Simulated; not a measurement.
# Zn8As4N4, a composed functional: a self-consistent calculation at fixed positions

Program: an electronic-structure code (development build), plane waves with its own PAW datasets. The cell is a known structure type with other elements put in, at an estimated volume. It was generated, and needn't be a real material.

## Input

Lengths are in Å, energies in eV and positions fractional. Keys for the starting density, mixing and convergence are left out.

```yaml
crystal:
  lattice:
    - [5.932213, 0.0, 0.0]
    - [0.0, 7.147268, 0.0]
    - [0.0, 0.0, 5.741787]
  atoms:
    - { symbol: Zn, position: [0.37743, 0.32463, 0.67579] }
    - { symbol: Zn, position: [0.62257, 0.67537, 0.17579] }
    - { symbol: Zn, position: [0.12257, 0.82463, 0.17579] }
    - { symbol: Zn, position: [0.87743, 0.17537, 0.67579] }
    - { symbol: Zn, position: [0.02889, 0.44746, 0.32418] }
    - { symbol: Zn, position: [0.97111, 0.55254, 0.82418] }
    - { symbol: Zn, position: [0.47111, 0.94746, 0.82418] }
    - { symbol: Zn, position: [0.52889, 0.05254, 0.32418] }
    - { symbol: As, position: [0.5814, 0.6222, 0.6244] }
    - { symbol: As, position: [0.4186, 0.3778, 0.1244] }
    - { symbol: As, position: [0.9186, 0.1222, 0.1244] }
    - { symbol: As, position: [0.0814, 0.8778, 0.6244] }
    - { symbol: "N", position: [0.0762, 0.3734, 0.6245] }
    - { symbol: "N", position: [0.9238, 0.6266, 0.1245] }
    - { symbol: "N", position: [0.4238, 0.8734, 0.1245] }
    - { symbol: "N", position: [0.5762, 0.1266, 0.6245] }
kpoints:
  mp_grid: { grid: [3, 3, 3], shift: [0.0, 0.0, 0.0] }
magnetization:
  spin_polarized: false
scf:
  occupations: { method: fermi_dirac, width: 0.0166 }
  lower_state_search: "off"
hamiltonian:
  pseudopotentials: { kind: paw }
  xc: { exchange: r2scan, correlation: pbesol }
basis:
  ecutwfc: 500
```

## Result

- Free energy: -47665.6632 eV per cell, -2979.1039 eV per atom (its zero depends on the PAW datasets)
- Energy extrapolated to zero smearing: -47665.6611 eV per cell
- Valence electrons: 176
- k-points at the start of the run: 8
- Spin: not polarised

Electrons near each atom are the smooth valence density's integral over a sphere (radii in Å: Zn 1.40, As 1.40, N 1.02). The spheres may overlap, only waves up to 11 Å⁻¹ are summed, and the values aren't ionic charges.

| Atom | Electrons |
|---|---|
| Zn 1 | 12.04 |
| Zn 2 | 12.04 |
| Zn 3 | 12.04 |
| Zn 4 | 12.04 |
| Zn 5 | 12.05 |
| Zn 6 | 12.05 |
| Zn 7 | 12.05 |
| Zn 8 | 12.05 |
| As 9 | 13.97 |
| As 10 | 13.97 |
| As 11 | 13.97 |
| As 12 | 13.97 |
| N 13 | 5.17 |
| N 14 | 5.17 |
| N 15 | 5.17 |
| N 16 | 5.17 |

Long-wave Fourier components of the smooth valence density, as its integral over the cell times exp(-iG·r), in electrons:

| h k l | d, Å | Re | Im |
|---|---|---|---|
| 1 1 0 | 4.565 | -3.99 | 0.00 |
| 1 -1 0 | 4.565 | -3.99 | 0.00 |
| 0 1 1 | 4.476 | 4.84 | 6.26 |
| 0 1 -1 | 4.476 | -4.84 | 6.26 |
| 0 2 0 | 3.574 | 8.48 | 0.00 |
| 1 1 1 | 3.573 | 2.79 | -0.45 |
| 1 1 -1 | 3.573 | -2.79 | -0.45 |
| 1 -1 1 | 3.573 | 2.79 | -0.45 |
| 1 -1 -1 | 3.573 | -2.79 | -0.45 |
| 1 2 0 | 3.061 | 49.4 | 0.00 |
| 1 -2 0 | 3.061 | -49.4 | 0.00 |
| 2 0 0 | 2.966 | 61.2 | 0.00 |
| 0 0 2 | 2.871 | -38.9 | -52.6 |
| 2 1 0 | 2.740 | 39.4 | 0.00 |

This state isn't known to be the ground state.
